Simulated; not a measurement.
# I2CH6Cd2O4, BLYP: a self-consistent calculation at fixed positions

Program: an electronic-structure code (development build), plane waves with its own PAW datasets. The cell is a stack of two films. It was generated, and needn't be a real material.

## Input

Lengths are in Å, energies in eV and positions fractional. Keys for the starting density, mixing and convergence are left out.

```yaml
crystal:
  lattice:
    - [6.439506, -0.099757, -0.099514]
    - [2.021121, 4.738505, -0.056098]
    - [-0.119141, -0.038923, 7.78415]
  atoms:
    - { symbol: I, position: [0.551821, 0.778558, 0.244871] }
    - { symbol: I, position: [0.016312, 0.043126, 0.253506] }
    - { symbol: C, position: [0.279725, 0.678138, 0.236474] }
    - { symbol: H, position: [0.271335, 0.565488, 0.337184] }
    - { symbol: H, position: [0.282023, 0.550815, 0.142424] }
    - { symbol: Cd, position: [0.084387, 0.067889, 0.867427] }
    - { symbol: Cd, position: [0.634023, 0.80243, 0.734893] }
    - { symbol: H, position: [0.651397, 0.293581, 0.733305] }
    - { symbol: H, position: [0.068003, 0.579077, 0.867298] }
    - { symbol: H, position: [0.333084, 0.442501, 0.73641] }
    - { symbol: O, position: [0.261147, 0.107793, 0.59395] }
    - { symbol: O, position: [0.767049, 0.10168, 0.707419] }
    - { symbol: O, position: [0.962388, 0.502937, 0.890947] }
    - { symbol: H, position: [0.40192, 0.558445, 0.908437] }
    - { symbol: O, position: [0.35375, 0.611283, 0.777495] }
kpoints:
  mp_grid: { grid: [3, 4, 3], shift: [0.0, 0.5, 0.5] }
magnetization:
  spin_polarized: false
scf:
  occupations: { method: fermi_dirac }
  lower_state_search: "off"
hamiltonian:
  pseudopotentials: { kind: paw }
  xc: blyp
basis:
  ecutwfc: 420
```

## Result

- Free energy: -34219.4203 eV per cell, -2281.2947 eV per atom (its zero depends on the PAW datasets)
- Energy extrapolated to zero smearing: -34219.4113 eV per cell
- Valence electrons: 108
- k-points at the start of the run: 18
- Spin: not polarised

Electrons near each atom are the smooth valence density's integral over a sphere (radii in Å: I 1.40, C 1.06, H 0.66, Cd 1.40, O 0.95). The spheres may overlap, only waves up to 11 Å⁻¹ are summed, and the values aren't ionic charges.

| Atom | Electrons |
|---|---|
| I 1 | 15.23 |
| I 2 | 15.21 |
| C 3 | 4.65 |
| H 4 | 1.00 |
| H 5 | 1.05 |
| Cd 6 | 18.69 |
| Cd 7 | 18.66 |
| H 8 | 0.97 |
| H 9 | 1.18 |
| H 10 | 1.02 |
| O 11 | 5.37 |
| O 12 | 5.78 |
| O 13 | 5.85 |
| H 14 | 0.84 |
| O 15 | 5.90 |

Long-wave Fourier components of the smooth valence density, as its integral over the cell times exp(-iG·r), in electrons:

| h k l | d, Å | Re | Im |
|---|---|---|---|
| 0 0 1 | 7.781 | 11.4 | 17.3 |
| 1 0 0 | 5.961 | 4.91 | -1.70 |
| 1 0 -1 | 4.789 | 19.8 | -3.80 |
| 0 1 0 | 4.769 | 30.1 | 18.4 |
| 1 1 0 | 4.686 | 4.86 | -32.8 |
| 1 0 1 | 4.677 | 7.85 | -4.29 |
| 0 1 -1 | 4.086 | -5.46 | -1.85 |
| 1 1 -1 | 4.068 | 7.61 | 6.53 |
| 0 1 1 | 4.047 | 2.72 | 1.35 |
| 1 1 1 | 3.963 | 5.14 | -19.0 |
| 0 0 2 | 3.890 | -51.3 | 11.8 |
| 1 0 -2 | 3.295 | 4.06 | -30.4 |
| 1 0 2 | 3.222 | 19.1 | 7.68 |
| 1 -1 0 | 3.183 | 25.8 | 29.8 |

This state isn't known to be the ground state.
